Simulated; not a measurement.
# ScB2Co3, PBEsol: a self-consistent calculation at fixed positions

Program: an electronic-structure code (development build), plane waves with its own PAW datasets. The cell is strained, with displaced atoms. It was generated, and needn't be a real material.

## Input

Lengths are in Å, energies in eV and positions fractional. Keys for the starting density, mixing and convergence are left out.

```yaml
crystal:
  lattice:
    - [4.917087, 0.033306, -0.027592]
    - [-2.429699, 4.351907, 0.032658]
    - [-0.017001, 0.01342, 2.929744]
  atoms:
    - { symbol: Sc, position: [0.97763, 0.014067, 0.002433] }
    - { symbol: B, position: [0.33257, 0.66645, 0.988202] }
    - { symbol: B, position: [0.666346, 0.332934, 0.995927] }
    - { symbol: Co, position: [0.486059, 0.975941, 0.482345] }
    - { symbol: Co, position: [0.481981, 0.47556, 0.494029] }
    - { symbol: Co, position: [0.006061, 0.497049, 0.528986] }
kpoints:
  mp_grid: { grid: [4, 4, 6], shift: [0.5, 0.0, 0.0] }
magnetization:
  spin_polarized: false
scf:
  occupations: { method: fermi_dirac }
  lower_state_search: "off"
hamiltonian:
  pseudopotentials: { kind: paw }
  xc: pbesol
basis:
  ecutwfc: 420
```

## Result

- Free energy: -17699.0151 eV per cell, -2949.8359 eV per atom (its zero depends on the PAW datasets)
- Energy extrapolated to zero smearing: -17698.9619 eV per cell
- Valence electrons: 68
- k-points at the start of the run: 48
- Spin: not polarised

Electrons near each atom are the smooth valence density's integral over a sphere (radii in Å: Sc 1.40, B 1.15, Co 1.39). The spheres may overlap, only waves up to 11 Å⁻¹ are summed, and the values aren't ionic charges.

| Atom | Electrons |
|---|---|
| Sc 1 | 9.64 |
| B 2 | 3.24 |
| B 3 | 3.08 |
| Co 4 | 17.44 |
| Co 5 | 17.47 |
| Co 6 | 17.49 |

Long-wave Fourier components of the smooth valence density, as its integral over the cell times exp(-iG·r), in electrons:

| h k l | d, Å | Re | Im |
|---|---|---|---|
| 0 1 0 | 4.368 | -8.53 | -1.03 |
| 1 0 0 | 4.309 | -8.43 | -2.35 |
| 1 -1 0 | 4.260 | -8.64 | 3.02 |
| 0 0 1 | 2.929 | -28.3 | 0.47 |
| 1 1 0 | 2.521 | -4.26 | 0.78 |
| 1 -2 0 | 2.491 | -4.03 | 5.45 |
| 2 -1 0 | 2.458 | -4.52 | 2.42 |
| 0 1 1 | 2.443 | 15.4 | -3.20 |
| 1 -1 -1 | 2.430 | 15.0 | 1.63 |
| 1 0 -1 | 2.429 | 15.3 | -0.20 |
| 0 1 -1 | 2.423 | 15.1 | 2.76 |
| 1 0 1 | 2.416 | 15.2 | 6.88 |
| 1 -1 1 | 2.398 | 14.7 | -1.05 |
| 0 2 0 | 2.184 | 33.5 | 5.75 |

This state isn't known to be the ground state.
